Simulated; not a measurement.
# PbGeS4Li2, r2SCAN: a self-consistent calculation at fixed positions

Program: an electronic-structure code (development build), plane waves with its own PAW datasets. The cell is strained, with displaced atoms. It was generated, and needn't be a real material.

## Input

Lengths are in Å, energies in eV and positions fractional. Keys for the starting density, mixing and convergence are left out.

```yaml
crystal:
  lattice:
    - [-3.142177, 3.175306, 3.727953]
    - [3.201142, -3.284144, 3.868988]
    - [3.183416, 3.325383, -3.819429]
  atoms:
    - { symbol: Pb, position: [0.009629, 0.003287, 0.964862] }
    - { symbol: Ge, position: [0.47143, 0.472264, 0.975933] }
    - { symbol: S, position: [0.45318, 0.460012, 0.582522] }
    - { symbol: S, position: [0.516608, 0.156403, 0.98051] }
    - { symbol: S, position: [0.85384, 0.883074, 0.388137] }
    - { symbol: S, position: [0.138438, 0.508605, 0.989923] }
    - { symbol: Li, position: [0.704521, 0.218489, 0.447357] }
    - { symbol: Li, position: [0.271016, 0.759498, 0.516157] }
kpoints:
  mp_grid: { grid: [4, 4, 4], shift: [0.0, 0.0, 0.5] }
magnetization:
  spin_polarized: false
scf:
  occupations: { method: fermi_dirac }
  lower_state_search: "off"
hamiltonian:
  pseudopotentials: { kind: paw }
  xc: r2scan
basis:
  ecutwfc: 500
```

## Result

- Free energy: -20263.6047 eV per cell, -2532.9506 eV per atom (its zero depends on the PAW datasets)
- Energy extrapolated to zero smearing: -20263.6047 eV per cell
- Valence electrons: 58
- k-points at the start of the run: 32
- Spin: not polarised

Electrons near each atom are the smooth valence density's integral over a sphere (radii in Å: Pb 1.40, Ge 1.40, S 1.32, Li 1.40). The spheres may overlap, only waves up to 11 Å⁻¹ are summed, and the values aren't ionic charges.

| Atom | Electrons |
|---|---|
| Pb 1 | 11.81 |
| Ge 2 | 13.84 |
| S 3 | 5.41 |
| S 4 | 5.70 |
| S 5 | 5.36 |
| S 6 | 5.60 |
| Li 7 | 2.99 |
| Li 8 | 2.89 |

Long-wave Fourier components of the smooth valence density, as its integral over the cell times exp(-iG·r), in electrons:

| h k l | d, Å | Re | Im |
|---|---|---|---|
| 0 1 -1 | 5.008 | -4.79 | -3.31 |
| 0 1 0 | 4.925 | -3.39 | -3.80 |
| 1 0 0 | 4.869 | -5.07 | -3.47 |
| 1 0 -1 | 4.849 | -4.57 | -3.53 |
| 0 0 1 | 4.584 | 18.4 | 3.59 |
| 1 -1 0 | 4.524 | 20.0 | 0.45 |
| 1 1 -1 | 3.797 | 7.77 | -0.35 |
| 1 -1 1 | 3.249 | 13.0 | 1.99 |
| 1 -1 -1 | 3.192 | 12.1 | -3.75 |
| 0 2 -1 | 2.954 | 18.1 | -6.72 |
| 1 1 -2 | 2.937 | 20.0 | 4.63 |
| 1 1 0 | 2.912 | 18.7 | 11.4 |
| 2 0 -1 | 2.865 | 19.1 | -7.92 |
| 0 1 -2 | 2.735 | -4.36 | -7.03 |

This state isn't known to be the ground state.
